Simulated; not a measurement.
# Be4Li4P4, r2SCAN: a self-consistent calculation at fixed positions

Program: an electronic-structure code (development build), plane waves with its own PAW datasets. The cell is a slab in vacuum. It was generated, and needn't be a real material.

## Input

Lengths are in Å, energies in eV and positions fractional. Keys for the starting density, mixing and convergence are left out.

```yaml
crystal:
  lattice:
    - [3.647253, 0.0, 0.0]
    - [-0.006231, -7.057944, 0.0]
    - [0.0, 0.0, 22.66292818]
  atoms:
    - { symbol: Be, position: [0.019943, 0.785586, 0.46300067] }
    - { symbol: Be, position: [0.014841, 0.531188, 0.60024674] }
    - { symbol: Be, position: [0.485239, 0.922002, 0.39156999] }
    - { symbol: Be, position: [0.507331, 0.658681, 0.53170718] }
    - { symbol: Li, position: [0.014543, 0.411101, 0.48694802] }
    - { symbol: Li, position: [0.022462, 0.161696, 0.62493814] }
    - { symbol: Li, position: [0.508179, 0.327175, 0.37506186] }
    - { symbol: Li, position: [0.53056, 0.055762, 0.50976788] }
    - { symbol: P, position: [0.990253, 0.10523, 0.42720438] }
    - { symbol: P, position: [0.007767, 0.823548, 0.55978935] }
    - { symbol: P, position: [0.537227, 0.651876, 0.4301444] }
    - { symbol: P, position: [0.535973, 0.361515, 0.56895602] }
kpoints:
  mp_grid: { grid: [5, 3, 1], shift: [0.5, 0.0, 0.0] }
magnetization:
  spin_polarized: false
scf:
  occupations: { method: fermi_dirac }
  lower_state_search: "off"
hamiltonian:
  pseudopotentials: { kind: paw }
  xc: r2scan
efield:
  axis: 3
  dipole_correction: true
basis:
  ecutwfc: 500
```

## Result

- Free energy: -4234.9572 eV per cell, -352.9131 eV per atom (its zero depends on the PAW datasets)
- Energy extrapolated to zero smearing: -4234.9565 eV per cell
- Valence electrons: 40
- k-points at the start of the run: 8
- Spin: not polarised

Electrons near each atom are the smooth valence density's integral over a sphere (radii in Å: Be 1.31, Li 1.40, P 1.39). The spheres may overlap, only waves up to 11 Å⁻¹ are summed, and the values aren't ionic charges.

| Atom | Electrons |
|---|---|
| Be 1 | 2.17 |
| Be 2 | 1.76 |
| Be 3 | 1.74 |
| Be 4 | 2.08 |
| Li 5 | 2.76 |
| Li 6 | 2.49 |
| Li 7 | 2.51 |
| Li 8 | 2.77 |
| P 9 | 4.52 |
| P 10 | 4.68 |
| P 11 | 4.77 |
| P 12 | 4.62 |

Long-wave Fourier components of the smooth valence density, as its integral over the cell times exp(-iG·r), in electrons:

| h k l | d, Å | Re | Im |
|---|---|---|---|
| 0 0 1 | 22.663 | -35.0 | -0.61 |
| 0 0 2 | 11.332 | 22.5 | 0.84 |
| 0 0 3 | 7.554 | -7.93 | -0.56 |
| 0 1 0 | 7.058 | -0.20 | -1.35 |
| 0 1 1 | 6.739 | 0.70 | -0.33 |
| 0 1 -1 | 6.739 | -0.27 | 1.28 |
| 0 1 2 | 5.991 | -0.98 | 2.93 |
| 0 1 -2 | 5.991 | 0.51 | 0.12 |
| 0 0 4 | 5.666 | -3.00 | -0.06 |
| 0 1 3 | 5.157 | 0.85 | -4.91 |
| 0 1 -3 | 5.157 | -0.49 | -1.53 |
| 0 0 5 | 4.533 | 7.55 | 0.68 |
| 0 1 4 | 4.418 | -0.34 | 4.93 |
| 0 1 -4 | 4.418 | 0.30 | 1.65 |

This state isn't known to be the ground state.
